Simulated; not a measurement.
# Se2CrCuS, PBEsol: a self-consistent calculation at fixed positions

Program: an electronic-structure code (development build), plane waves with its own PAW datasets. The cell is a crystal's, with a point defect. It was generated, and needn't be a real material.

## Input

Lengths are in Å, energies in eV and positions fractional. Keys for the starting density, mixing and convergence are left out.

```yaml
crystal:
  lattice:
    - [4.011099, 0.045163, -0.030546]
    - [-1.966437, 3.414936, 0.022753]
    - [-2.046165, 1.138428, 7.202516]
  atoms:
    - { symbol: Se, position: [0.271329, 0.74005, 0.783297] }
    - { symbol: Cr, position: [0.003991, 0.995478, 0.010821] }
    - { symbol: Cu, position: [0.141966, 0.861035, 0.436869] }
    - { symbol: Se, position: [0.730685, 0.257497, 0.217983] }
    - { symbol: S, position: [0.164109, 0.244841, 0.642846] }
kpoints:
  mp_grid: { grid: [5, 5, 3], shift: [0.5, 0.0, 0.0] }
magnetization:
  spin_polarized: false
scf:
  occupations: { method: cold, width: 0.0735 }
  lower_state_search: "off"
hamiltonian:
  pseudopotentials: { kind: paw }
  xc: pbesol
basis:
  ecutwfc: 420
```

## Result

- Free energy: -21667.9925 eV per cell, -4333.5985 eV per atom (its zero depends on the PAW datasets)
- Energy extrapolated to zero smearing: -21667.9875 eV per cell
- Valence electrons: 71
- k-points at the start of the run: 38
- Spin: not polarised

Electrons near each atom are the smooth valence density's integral over a sphere (radii in Å: Se 1.40, Cr 1.40, Cu 1.40, S 1.32). The spheres may overlap, only waves up to 11 Å⁻¹ are summed, and the values aren't ionic charges.

| Atom | Electrons |
|---|---|
| Se 1 | 15.28 |
| Cr 2 | 12.86 |
| Cu 3 | 18.34 |
| Se 4 | 14.87 |
| S 5 | 5.53 |

Long-wave Fourier components of the smooth valence density, as its integral over the cell times exp(-iG·r), in electrons:

| h k l | d, Å | Re | Im |
|---|---|---|---|
| 0 0 1 | 7.184 | -0.96 | -3.86 |
| 0 0 2 | 3.592 | -1.54 | 6.56 |
| 1 0 0 | 3.447 | 18.3 | -14.7 |
| 1 -1 -1 | 3.395 | 17.5 | 9.73 |
| 0 1 0 | 3.392 | 18.6 | 8.82 |
| 1 0 -1 | 3.338 | -20.2 | 15.5 |
| 0 1 1 | 3.279 | -15.0 | -12.9 |
| 1 -1 0 | 3.254 | -12.9 | -13.5 |
| 1 0 1 | 2.920 | 17.3 | 7.99 |
| 1 -1 -2 | 2.914 | 16.2 | -5.43 |
| 0 1 -1 | 2.892 | 14.8 | -3.97 |
| 1 0 -2 | 2.731 | 3.00 | -11.4 |
| 0 1 2 | 2.693 | -1.79 | 13.2 |
| 1 -1 1 | 2.664 | -3.73 | 13.3 |

This state isn't known to be the ground state.
